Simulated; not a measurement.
# LaRbF2, PBE: a self-consistent calculation at fixed positions

Program: an electronic-structure code (development build), plane waves with its own PAW datasets. The cell is a known structure type with other elements put in, at an estimated volume. It was generated, and needn't be a real material.

## Input

Lengths are in Å, energies in eV and positions fractional. Keys for the starting density, mixing and convergence are left out.

```yaml
crystal:
  lattice:
    - [3.801837, 0.0, 0.0]
    - [-1.900918, 3.292488, 0.0]
    - [0.0, -2.194989, 6.656692]
  atoms:
    - { symbol: La, position: [0.5, 0.0, 0.5] }
    - { symbol: Rb, position: [0.0, 0.0, 0.0] }
    - { symbol: F, position: [0.22, 0.44, 0.66] }
    - { symbol: F, position: [0.78, 0.56, 0.34] }
kpoints:
  mp_grid: { grid: [6, 6, 3], shift: [0.0, 0.5, 0.0] }
magnetization:
  spin_polarized: false
scf:
  occupations: { method: fermi_dirac }
  lower_state_search: "off"
hamiltonian:
  pseudopotentials: { kind: paw }
  xc: pbe
basis:
  ecutwfc: 420
```

## Result

- Free energy: -11137.4143 eV per cell, -2784.3536 eV per atom (its zero depends on the PAW datasets)
- Energy extrapolated to zero smearing: -11137.3353 eV per cell
- Valence electrons: 34
- k-points at the start of the run: 33
- Spin: not polarised

Electrons near each atom are the smooth valence density's integral over a sphere (radii in Å: La 1.40, Rb 1.40, F 0.96). The spheres may overlap, only waves up to 11 Å⁻¹ are summed, and the values aren't ionic charges.

| Atom | Electrons |
|---|---|
| La 1 | 8.36 |
| Rb 2 | 7.51 |
| F 3 | 6.73 |
| F 4 | 6.73 |

Long-wave Fourier components of the smooth valence density, as its integral over the cell times exp(-iG·r), in electrons:

| h k l | d, Å | Re | Im |
|---|---|---|---|
| 0 0 1 | 6.657 | -8.38 | 0.00 |
| 0 0 2 | 3.328 | 4.48 | 0.00 |
| 1 0 0 | 3.249 | 2.02 | 0.00 |
| 0 1 -1 | 3.249 | 2.02 | 0.00 |
| 1 -1 0 | 3.249 | 2.02 | 0.00 |
| 1 0 -1 | 3.127 | -1.65 | 0.00 |
| 0 1 0 | 3.127 | -1.66 | 0.00 |
| 1 -1 1 | 3.127 | -1.65 | 0.00 |
| 1 -1 -1 | 2.749 | 14.7 | 0.00 |
| 0 1 -2 | 2.749 | 14.7 | 0.00 |
| 1 0 1 | 2.749 | 14.7 | 0.00 |
| 1 0 -2 | 2.541 | 8.31 | 0.00 |
| 0 1 1 | 2.541 | 8.31 | 0.00 |
| 1 -1 2 | 2.541 | 8.31 | 0.00 |

This state isn't known to be the ground state.
